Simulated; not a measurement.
# CaSnB2Cl6, a composed functional: a self-consistent calculation at fixed positions

Program: an electronic-structure code (development build), plane waves with its own PAW datasets. The cell is a known structure type with other elements put in, at an estimated volume. It was generated, and needn't be a real material.

## Input

Lengths are in Å, energies in eV and positions fractional. Keys for the starting density, mixing and convergence are left out.

```yaml
crystal:
  lattice:
    - [3.084878, 5.343164, 0.0]
    - [-3.084878, 5.343164, 0.0]
    - [-3.084878, 1.78105, 6.807307]
  atoms:
    - { symbol: Ca, position: [0.0, 0.0, 0.0] }
    - { symbol: Sn, position: [0.5, 0.0, 0.5] }
    - { symbol: B, position: [0.2395, 0.521, 0.7185] }
    - { symbol: B, position: [0.7605, 0.479, 0.2815] }
    - { symbol: Cl, position: [0.508, 0.219, 0.7251] }
    - { symbol: Cl, position: [0.273, 0.7829, 0.7251] }
    - { symbol: Cl, position: [0.9441, 0.5479, 0.7251] }
    - { symbol: Cl, position: [0.492, 0.781, 0.2749] }
    - { symbol: Cl, position: [0.727, 0.2171, 0.2749] }
    - { symbol: Cl, position: [0.0559, 0.4521, 0.2749] }
kpoints:
  mp_grid: { grid: [4, 4, 3], shift: [0.0, 0.0, 0.5] }
magnetization:
  spin_polarized: false
scf:
  occupations: { method: fermi_dirac, width: 0.0922 }
  lower_state_search: "off"
hamiltonian:
  pseudopotentials: { kind: paw }
  xc:
    exchange: { pbe: { weight: 1.0, kappa: 0.625, mu: 0.1267 } }
    correlation: pbe
basis:
  ecutwfc: 420
```

## Result

- Free energy: -14384.0197 eV per cell, -1438.4020 eV per atom (its zero depends on the PAW datasets)
- Energy extrapolated to zero smearing: -14383.9637 eV per cell
- Valence electrons: 72
- k-points at the start of the run: 26
- Spin: not polarised

Electrons near each atom are the smooth valence density's integral over a sphere (radii in Å: Ca 1.40, Sn 1.40, B 1.15, Cl 1.28). The spheres may overlap, only waves up to 11 Å⁻¹ are summed, and the values aren't ionic charges.

| Atom | Electrons |
|---|---|
| Ca 1 | 8.33 |
| Sn 2 | 12.38 |
| B 3 | 3.67 |
| B 4 | 3.67 |
| Cl 5 | 6.43 |
| Cl 6 | 6.43 |
| Cl 7 | 6.43 |
| Cl 8 | 6.43 |
| Cl 9 | 6.43 |
| Cl 10 | 6.43 |

Long-wave Fourier components of the smooth valence density, as its integral over the cell times exp(-iG·r), in electrons:

| h k l | d, Å | Re | Im |
|---|---|---|---|
| 0 0 1 | 6.807 | -10.5 | 0.00 |
| 0 1 1 | 5.169 | -5.53 | 0.00 |
| 1 0 0 | 5.169 | -5.53 | 0.00 |
| 1 1 0 | 5.169 | -5.53 | 0.00 |
| 1 0 -1 | 4.734 | 8.02 | 0.00 |
| 1 1 1 | 4.734 | 8.02 | 0.00 |
| 0 1 0 | 4.734 | 8.02 | 0.00 |
| 0 1 2 | 3.691 | 24.7 | 0.00 |
| 1 1 -1 | 3.691 | 24.7 | 0.00 |
| 1 0 1 | 3.691 | 24.7 | 0.00 |
| 0 0 2 | 3.404 | -10.3 | 0.00 |
| 1 0 -2 | 3.245 | 0.98 | 0.00 |
| 0 1 -1 | 3.245 | 0.98 | 0.00 |
| 1 1 2 | 3.245 | 0.98 | 0.00 |

This state isn't known to be the ground state.
